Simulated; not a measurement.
# DyN, BLYP: a self-consistent calculation at fixed positions

Program: an electronic-structure code (development build), plane waves with its own PAW datasets. The cell is a known structure type with other elements put in, at an estimated volume. It was generated, and needn't be a real material.

## Input

Lengths are in Å, energies in eV and positions fractional. Keys for the starting density, mixing and convergence are left out.

```yaml
crystal:
  lattice:
    - [0.0, 2.452017, 2.452017]
    - [2.452017, 0.0, 2.452017]
    - [2.452017, 2.452017, 0.0]
  atoms:
    - { symbol: Dy, position: [0.0, 0.0, 0.0] }
    - { symbol: "N", position: [0.5, 0.5, 0.5] }
kpoints:
  mp_grid: { grid: [6, 6, 6], shift: [0.0, 0.0, 0.0] }
magnetization:
  spin_polarized: false
scf:
  occupations: { method: gaussian, width: 0.014 }
  lower_state_search: "off"
hamiltonian:
  pseudopotentials: { kind: paw }
  xc: blyp
basis:
  ecutwfc: 420
```

## Result

- Free energy: -11011.7545 eV per cell, -5505.8772 eV per atom (its zero depends on the PAW datasets)
- Energy extrapolated to zero smearing: -11011.7532 eV per cell
- Valence electrons: 25
- k-points at the start of the run: 16
- Spin: not polarised

Electrons near each atom are the smooth valence density's integral over a sphere (radii in Å: Dy 1.40, N 1.02). The spheres may overlap, only waves up to 11 Å⁻¹ are summed, and the values aren't ionic charges.

| Atom | Electrons |
|---|---|
| Dy 1 | 18.01 |
| N 2 | 4.80 |

Long-wave Fourier components of the smooth valence density, as its integral over the cell times exp(-iG·r), in electrons:

| h k l | d, Å | Re | Im |
|---|---|---|---|
| 0 0 1 | 2.831 | 8.79 | 0.00 |
| 0 1 0 | 2.831 | 8.79 | 0.00 |
| 1 0 0 | 2.831 | 8.79 | 0.00 |
| 1 1 1 | 2.831 | 8.79 | 0.00 |
| 0 1 1 | 2.452 | 13.6 | 0.00 |
| 1 0 1 | 2.452 | 13.6 | 0.00 |
| 1 1 0 | 2.452 | 13.6 | 0.00 |
| 0 1 -1 | 1.734 | 8.51 | 0.00 |
| 1 0 -1 | 1.734 | 8.51 | 0.00 |
| 1 1 2 | 1.734 | 8.51 | 0.00 |
| 1 2 1 | 1.734 | 8.51 | 0.00 |
| 1 -1 0 | 1.734 | 8.51 | 0.00 |
| 2 1 1 | 1.734 | 8.51 | 0.00 |
| 0 1 2 | 1.479 | 4.36 | 0.00 |

A later search on this cell and these settings reached a state 24 meV per atom lower, so the state above isn't the ground state.
